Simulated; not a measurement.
# Te2SbAg, a composed functional: a self-consistent calculation at fixed positions

Program: an electronic-structure code (development build), plane waves with its own PAW datasets. The cell is a known structure type with other elements put in, at an estimated volume, with no exact symmetry. It was generated, and needn't be a real material.

## Input

Lengths are in Å, energies in eV and positions fractional. Keys for the starting density, mixing and convergence are left out.

```yaml
crystal:
  lattice:
    - [2.11819617, 3.61082537, -0.0454768]
    - [-2.14514677, 3.626386, -0.0514049]
    - [0.01938972, -2.51058888, 7.47731001]
  atoms:
    - { symbol: Te, position: [0.214923, 0.281236, 0.733828] }
    - { symbol: Te, position: [0.745369, 0.755257, 0.267396] }
    - { symbol: Sb, position: [0.499272, 0.493592, 0.494367] }
    - { symbol: Ag, position: [0.010392, 0.99547, 0.02743] }
kpoints:
  mp_grid: { grid: [5, 5, 3], shift: [0.0, 0.0, 0.0] }
magnetization:
  spin_polarized: false
scf:
  occupations: { method: fermi_dirac }
  lower_state_search: "off"
hamiltonian:
  pseudopotentials: { kind: paw }
  xc: { exchange: r2scan, correlation: pbe }
basis:
  ecutwfc: 500
```

## Result

- Free energy: -28091.0226 eV per cell, -7022.7557 eV per atom (its zero depends on the PAW datasets)
- Energy extrapolated to zero smearing: -28091.0111 eV per cell
- Valence electrons: 66
- k-points at the start of the run: 38
- Spin: not polarised

Electrons near each atom are the smooth valence density's integral over a sphere (radii in Å: Te 1.40, Sb 1.40, Ag 1.40). The spheres may overlap, only waves up to 11 Å⁻¹ are summed, and the values aren't ionic charges.

| Atom | Electrons |
|---|---|
| Te 1 | 14.10 |
| Te 2 | 14.15 |
| Sb 3 | 12.94 |
| Ag 4 | 17.86 |

Long-wave Fourier components of the smooth valence density, as the integral over the cell of the density times exp(-iG·r), in electrons:

| h k l | d, Å | Re | Im |
|---|---|---|---|
| 0 0 1 | 7.443 | 0.91 | -3.47 |
| 0 0 2 | 3.721 | 2.12 | -4.01 |
| 0 1 0 | 3.627 | 2.37 | 0.25 |
| 1 0 0 | 3.607 | 6.13 | -0.76 |
| 1 1 -1 | 3.586 | 5.94 | 1.84 |
| 0 1 -1 | 3.516 | 2.81 | 5.17 |
| 1 0 -1 | 3.491 | 2.68 | -1.52 |
| 1 1 0 | 3.415 | 2.61 | -0.29 |
| 1 1 -2 | 3.073 | 40.0 | 4.02 |
| 0 1 1 | 3.053 | 40.5 | -3.42 |
| 1 0 1 | 3.046 | 39.8 | -0.42 |
| 0 1 -2 | 2.865 | 8.09 | 4.20 |
| 1 0 -2 | 2.847 | 5.35 | 4.20 |
| 1 1 1 | 2.775 | 5.55 | -3.15 |

This state isn't known to be the ground state.
